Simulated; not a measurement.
# AuCrSe2, PBE with spin-orbit coupling: a self-consistent calculation at fixed positions

Program: an electronic-structure code (development build), plane waves with its own PAW datasets. The cell is a known structure type with other elements put in, then strained and with its atoms displaced. It was generated, and needn't be a real material.

## Input

Lengths are in Å, energies in eV and positions fractional. Keys for the starting density, mixing and convergence are left out.

```yaml
crystal:
  lattice:
    - [1.770638, 3.05657, -0.002635]
    - [-1.791435, 3.068577, 0.006286]
    - [-1.801904, 1.030971, 6.922691]
  atoms:
    - { symbol: Au, position: [0.169497, 0.698475, 0.462878] }
    - { symbol: Cr, position: [0.015405, 0.984065, 0.010995], spin: 3, spin_axis: [-0.24932, 0.14265, 0.95786] }
    - { symbol: Se, position: [0.270718, 0.432705, 0.815298] }
    - { symbol: Se, position: [0.753175, 0.514743, 0.198473] }
kpoints:
  mp_grid: { grid: [6, 6, 3], shift: [0.0, 0.0, 0.0] }
magnetization:
  noncollinear: true
  spin_orbit: true
scf:
  occupations: { method: fermi_dirac, width: 0.0278 }
hamiltonian:
  pseudopotentials: { kind: paw_fr }
  xc: pbe
basis:
  ecutwfc: 420
```

## Result

- Free energy: -27503.7147 eV per cell, -6875.9287 eV per atom (its zero depends on the PAW datasets)
- Energy extrapolated to zero smearing: -27503.7139 eV per cell
- Valence electrons: 65
- k-points at the start of the run: 108
- Spin: spinor wavefunctions
- Total spin moment of the cell: about (-2.3, 1.8, -0.1) μB

Electrons near each atom are the smooth valence density's integral over a sphere (radii in Å: Au 1.40, Cr 1.40, Se 1.40). The spheres may overlap, only waves up to 11 Å⁻¹ are summed, and the values aren't ionic charges. The spin moments are the program's own, under a smooth weight round each atom that overlaps its neighbours', so an atom can show some of a neighbour's spin and they needn't add up to the total.

| Atom | Electrons | Spin moment (x, y, z), μB |
|---|---|---|
| Au 1 | 17.80 | -0.02, 0.01, 0.00 |
| Cr 2 | 13.66 | -1.97, 1.55, -0.08 |
| Se 3 | 15.29 | -0.02, 0.01, 0.00 |
| Se 4 | 15.32 | -0.05, 0.04, 0.00 |

Long-wave Fourier components of the smooth valence density, as its integral over the cell times exp(-iG·r), in electrons:

| h k l | d, Å | Re | Im |
|---|---|---|---|
| 0 0 1 | 6.918 | 6.56 | -5.27 |
| 0 0 2 | 3.459 | 4.39 | 5.99 |
| 0 1 1 | 3.057 | 13.4 | -10.1 |
| 1 0 0 | 3.035 | 13.9 | -11.1 |
| 1 1 0 | 3.029 | 13.0 | 8.31 |
| 0 1 0 | 2.956 | -15.0 | 8.44 |
| 1 0 -1 | 2.947 | -14.3 | 11.5 |
| 1 1 1 | 2.938 | -17.5 | -11.6 |
| 0 1 2 | 2.659 | 18.9 | 8.39 |
| 1 0 1 | 2.638 | 19.5 | 4.08 |
| 1 1 -1 | 2.636 | 16.6 | -2.97 |
| 1 0 -2 | 2.473 | -3.41 | -9.39 |
| 0 1 -1 | 2.472 | -1.99 | -10.5 |
| 1 1 2 | 2.466 | 1.04 | 8.06 |

This state isn't known to be the ground state.
